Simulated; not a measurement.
# Al4Ru2, r2SCAN with spin-orbit coupling: a self-consistent calculation at fixed positions

Program: an electronic-structure code (development build), plane waves with its own PAW datasets. The cell is a known structure type with other elements put in, at an estimated volume. It was generated, and needn't be a real material.

## Input

Lengths are in Å, energies in eV and positions fractional. Keys for the starting density, mixing and convergence are left out.

```yaml
crystal:
  lattice:
    - [0.0, 4.123695, 0.0]
    - [3.236621, -2.061847, 3.504341]
    - [3.236621, 2.061847, -3.504341]
  atoms:
    - { symbol: Al, position: [0.337, 0.277, 0.103] }
    - { symbol: Al, position: [0.337, 0.897, 0.723] }
    - { symbol: Al, position: [0.663, 0.103, 0.277] }
    - { symbol: Al, position: [0.663, 0.723, 0.897] }
    - { symbol: Ru, position: [0.953, 0.703, 0.297], spin: 2, spin_axis: [0.05256, -0.86675, 0.49596] }
    - { symbol: Ru, position: [0.047, 0.297, 0.703], spin: 2, spin_axis: [0.05256, -0.86675, 0.49596] }
kpoints:
  mp_grid: { grid: [5, 4, 4], shift: [0.5, 0.5, 0.5] }
magnetization:
  noncollinear: true
  spin_orbit: true
scf:
  occupations: { method: fermi_dirac }
hamiltonian:
  pseudopotentials: { kind: paw_fr }
  xc: r2scan
basis:
  ecutwfc: 500
```

## Result

- Free energy: -13928.8043 eV per cell, -2321.4674 eV per atom (its zero depends on the PAW datasets)
- Energy extrapolated to zero smearing: -13928.7673 eV per cell
- Valence electrons: 44
- k-points at the start of the run: 40
- Spin: spinor wavefunctions
- Total spin moment of the cell: about (0.0, -0.3, 0.2) μB

Electrons near each atom are the smooth valence density's integral over a sphere (radii in Å: Al 1.40, Ru 1.40). The spheres may overlap, only waves up to 11 Å⁻¹ are summed, and the values aren't ionic charges. The spin moments are the program's own, under a smooth weight round each atom that overlaps its neighbours', so an atom can show some of a neighbour's spin and they needn't add up to the total.

| Atom | Electrons | Spin moment (x, y, z), μB |
|---|---|---|
| Al 1 | 2.42 | 0.00, 0.00, 0.00 |
| Al 2 | 2.42 | 0.00, 0.00, 0.00 |
| Al 3 | 2.42 | 0.00, 0.00, 0.00 |
| Al 4 | 2.42 | 0.00, 0.00, 0.00 |
| Ru 5 | 14.94 | 0.01, -0.14, 0.08 |
| Ru 6 | 14.94 | 0.01, -0.14, 0.08 |

Long-wave Fourier components of the smooth valence density, as its integral over the cell times exp(-iG·r), in electrons:

| h k l | d, Å | Re | Im |
|---|---|---|---|
| 0 0 1 | 4.755 | -5.56 | 0.00 |
| 0 1 0 | 4.755 | -5.56 | 0.00 |
| 1 0 0 | 3.554 | 19.3 | 0.00 |
| 1 -1 1 | 3.554 | -19.3 | 0.00 |
| 0 1 -1 | 3.504 | -16.7 | 0.00 |
| 0 1 1 | 3.237 | 18.8 | 0.00 |
| 1 0 -1 | 2.469 | -8.76 | 0.00 |
| 1 1 0 | 2.469 | -8.76 | 0.00 |
| 1 -2 1 | 2.469 | 8.76 | 0.00 |
| 1 -1 2 | 2.469 | 8.76 | 0.00 |
| 1 1 1 | 2.393 | 14.4 | 0.00 |
| 1 -1 -1 | 2.393 | 14.4 | 0.00 |
| 1 0 2 | 2.393 | -14.4 | 0.00 |
| 1 -2 0 | 2.393 | -14.4 | 0.00 |

This state isn't known to be the ground state.
